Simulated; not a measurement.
# Pt3Sb4, a composed functional: a self-consistent calculation at fixed positions

Program: an electronic-structure code (development build), plane waves with its own PAW datasets. The cell is a crystal's, with a point defect. It was generated, and needn't be a real material.

## Input

Lengths are in Å, energies in eV and positions fractional. Keys for the starting density, mixing and convergence are left out.

```yaml
crystal:
  lattice:
    - [6.26583, 3.579675, 0.012816]
    - [-2.094538, 3.589943, 0.009521]
    - [0.002187, 0.015859, 5.515928]
  atoms:
    - { symbol: Pt, position: [0.495572, 0.499729, 0.007266] }
    - { symbol: Pt, position: [0.998236, 0.018187, 0.496458] }
    - { symbol: Pt, position: [0.499658, 0.476963, 0.49414] }
    - { symbol: Sb, position: [0.173065, 0.504727, 0.230965] }
    - { symbol: Sb, position: [0.66616, 0.011689, 0.260018] }
    - { symbol: Sb, position: [0.327651, 0.020547, 0.744035] }
    - { symbol: Sb, position: [0.833712, 0.493531, 0.74561] }
kpoints:
  mp_grid: { grid: [3, 4, 3], shift: [0.0, 0.5, 0.5] }
magnetization:
  spin_polarized: false
scf:
  occupations: { method: cold, width: 0.0387 }
  lower_state_search: "off"
hamiltonian:
  pseudopotentials: { kind: paw }
  xc: { exchange: rpbe, correlation: lyp }
basis:
  ecutwfc: 420
```

## Result

- Free energy: -63526.4943 eV per cell, -9075.2135 eV per atom (its zero depends on the PAW datasets)
- Energy extrapolated to zero smearing: -63526.4941 eV per cell
- Valence electrons: 114
- k-points at the start of the run: 18
- Spin: not polarised

Electrons near each atom are the smooth valence density's integral over a sphere (radii in Å: Pt 1.40, Sb 1.40). The spheres may overlap, only waves up to 11 Å⁻¹ are summed, and the values aren't ionic charges.

| Atom | Electrons |
|---|---|
| Pt 1 | 17.15 |
| Pt 2 | 17.03 |
| Pt 3 | 17.21 |
| Sb 4 | 13.10 |
| Sb 5 | 13.15 |
| Sb 6 | 13.12 |
| Sb 7 | 13.07 |

Long-wave Fourier components of the smooth valence density, as its integral over the cell times exp(-iG·r), in electrons:

| h k l | d, Å | Re | Im |
|---|---|---|---|
| 1 0 0 | 7.216 | -16.4 | -0.84 |
| 0 0 1 | 5.516 | -15.5 | -1.51 |
| 1 0 1 | 4.390 | -13.0 | -0.54 |
| 1 0 -1 | 4.375 | -13.0 | -3.90 |
| 0 1 0 | 4.156 | -13.7 | -5.92 |
| 1 -1 0 | 3.616 | 17.9 | -0.74 |
| 2 0 0 | 3.608 | 16.4 | 1.09 |
| 1 1 0 | 3.587 | 18.1 | 1.91 |
| 0 1 1 | 3.327 | -12.7 | 3.82 |
| 0 1 -1 | 3.312 | -14.8 | 2.57 |
| 1 -1 -1 | 3.027 | -41.6 | 1.15 |
| 2 0 1 | 3.024 | -41.0 | -1.68 |
| 1 -1 1 | 3.021 | 20.1 | 1.78 |
| 1 1 1 | 3.015 | 20.4 | -1.88 |

This state isn't known to be the ground state.
